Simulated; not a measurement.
# HoPb3, PBE +U: a self-consistent calculation at fixed positions

Program: an electronic-structure code (development build), plane waves with its own PAW datasets. The cell is a known structure type with other elements put in, then strained and with its atoms displaced. It was generated, and needn't be a real material.

## Input

Lengths are in Å, energies in eV and positions fractional. Keys for the starting density, mixing and convergence are left out.

```yaml
crystal:
  lattice:
    - [4.798466, 0.000564, 0.00079]
    - [0.000564, 4.798996, 0.001347]
    - [0.00079, 0.001347, 4.799976]
  atoms:
    - { symbol: Ho, position: [0.020442, 0.033416, 0.982358], spin: 4.0 }
    - { symbol: Pb, position: [0.984683, 0.520578, 0.575297], spin: 0.0 }
    - { symbol: Pb, position: [0.534022, 0.979135, 0.475191], spin: 0.0 }
    - { symbol: Pb, position: [0.561086, 0.541689, 0.958461], spin: 0.0 }
kpoints:
  mp_grid: { grid: [4, 4, 4], shift: [0.0, 0.0, 0.0] }
magnetization:
  spin_polarized: true
scf:
  occupations: { method: fermi_dirac, width: 0.0496 }
hamiltonian:
  pseudopotentials: { kind: paw }
  xc: pbe
  hubbard:
    projectors: all-electron-ortho-atomic
    sites: [{ species: Ho, l: f, u_eff: 3.57 }]
basis:
  ecutwfc: 420
```

## Result

- Free energy: -47038.3098 eV per cell, -11759.5774 eV per atom (its zero depends on the PAW datasets)
- Energy extrapolated to zero smearing: -47038.3025 eV per cell
- Valence electrons: 63
- k-points at the start of the run: 36
- Spin: collinear
- Total spin moment of the cell: about 3.2 μB

Electrons near each atom are the smooth valence density's integral over a sphere (radii in Å: Ho 1.40, Pb 1.40). The spheres may overlap, only waves up to 11 Å⁻¹ are summed, and the values aren't ionic charges. The spin moments are the program's own, from other spheres that don't overlap.

| Atom | Electrons | Spin moment, μB |
|---|---|---|
| Ho 1 | 19.01 | 3.15 |
| Pb 2 | 12.19 | 0.00 |
| Pb 3 | 12.08 | 0.00 |
| Pb 4 | 12.17 | 0.00 |

Eigenvalues of the Hubbard occupation matrices (spin up; spin down):

- Ho 1 4f: 0.99 0.99 0.99 1.00 1.00 1.00 1.00; 0.00 0.00 0.00 0.94 0.96 0.96 0.98

Long-wave Fourier components of the smooth valence density, as its integral over the cell times exp(-iG·r), in electrons:

| h k l | d, Å | Re | Im |
|---|---|---|---|
| 0 0 1 | 4.800 | 7.37 | 7.86 |
| 0 1 0 | 4.799 | 6.52 | 1.94 |
| 1 0 0 | 4.798 | 7.37 | 5.07 |
| 0 1 1 | 3.395 | 5.04 | -8.56 |
| 1 0 1 | 3.394 | 6.83 | 3.45 |
| 1 1 0 | 3.394 | 3.76 | -8.92 |
| 1 0 -1 | 3.393 | 8.22 | -6.00 |
| 1 -1 0 | 3.393 | 6.83 | 1.16 |
| 0 1 -1 | 3.393 | 6.11 | 2.61 |
| 1 1 1 | 2.772 | 31.7 | -8.27 |
| 1 -1 -1 | 2.771 | 30.4 | -1.81 |
| 1 -1 1 | 2.770 | 32.8 | 0.45 |
| 1 1 -1 | 2.770 | 28.6 | -9.67 |
| 0 0 2 | 2.400 | 24.8 | 2.55 |

A later search on this cell and these settings reached a lower state, so the state above isn't the ground state. An open f shell has many self-consistent states, and a run often ends in a higher one.
